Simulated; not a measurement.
# Pt5AsYb, r2SCAN: a self-consistent calculation at fixed positions

Program: an electronic-structure code (development build), plane waves with its own PAW datasets. The cell is a known structure type with other elements put in, at an estimated volume. It was generated, and needn't be a real material.

## Input

Lengths are in Å, energies in eV and positions fractional. Keys for the starting density, mixing and convergence are left out.

```yaml
crystal:
  lattice:
    - [4.009153, 0.0, 0.0]
    - [0.0, 4.009153, 0.0]
    - [0.0, 0.0, 7.233263]
  atoms:
    - { symbol: Pt, position: [0.0, 0.5, 0.27938] }
    - { symbol: Pt, position: [0.5, 0.0, 0.27938] }
    - { symbol: Pt, position: [0.0, 0.5, 0.72062] }
    - { symbol: Pt, position: [0.5, 0.0, 0.72062] }
    - { symbol: Pt, position: [0.0, 0.0, 0.0] }
    - { symbol: As, position: [0.0, 0.0, 0.5] }
    - { symbol: Yb, position: [0.5, 0.5, 0.0] }
kpoints:
  mp_grid: { grid: [5, 5, 3], shift: [0.5, 0.5, 0.5] }
magnetization:
  spin_polarized: false
scf:
  occupations: { method: fermi_dirac }
  lower_state_search: standard
hamiltonian:
  pseudopotentials: { kind: paw }
  xc: r2scan
basis:
  ecutwfc: 500
```

## Result

- Free energy: -81359.0048 eV per cell, -11622.7150 eV per atom (its zero depends on the PAW datasets)
- Energy extrapolated to zero smearing: -81358.8745 eV per cell
- Valence electrons: 129
- k-points at the start of the run: 12
- Spin: not polarised

Electrons near each atom are the smooth valence density's integral over a sphere (radii in Å: Pt 1.40, As 1.40, Yb 1.40). The spheres may overlap, only waves up to 11 Å⁻¹ are summed, and the values aren't ionic charges.

| Atom | Electrons |
|---|---|
| Pt 1 | 17.12 |
| Pt 2 | 17.12 |
| Pt 3 | 17.12 |
| Pt 4 | 17.12 |
| Pt 5 | 17.13 |
| As 6 | 14.48 |
| Yb 7 | 22.37 |

Long-wave Fourier components of the smooth valence density, as its integral over the cell times exp(-iG·r), in electrons:

| h k l | d, Å | Re | Im |
|---|---|---|---|
| 0 0 1 | 7.233 | 12.8 | 0.00 |
| 0 1 0 | 4.009 | 6.00 | 0.00 |
| 1 0 0 | 4.009 | 6.00 | 0.00 |
| 0 0 2 | 3.617 | -5.16 | 0.00 |
| 0 1 1 | 3.506 | -16.4 | 0.00 |
| 0 1 -1 | 3.506 | -16.4 | 0.00 |
| 1 0 1 | 3.506 | -16.4 | 0.00 |
| 1 0 -1 | 3.506 | -16.4 | 0.00 |
| 1 1 0 | 2.835 | -5.40 | 0.00 |
| 1 -1 0 | 2.835 | -5.40 | 0.00 |
| 0 1 2 | 2.685 | 3.73 | 0.00 |
| 0 1 -2 | 2.685 | 3.73 | 0.00 |
| 1 0 2 | 2.685 | 3.73 | 0.00 |
| 1 0 -2 | 2.685 | 3.73 | 0.00 |

This state isn't known to be the ground state.
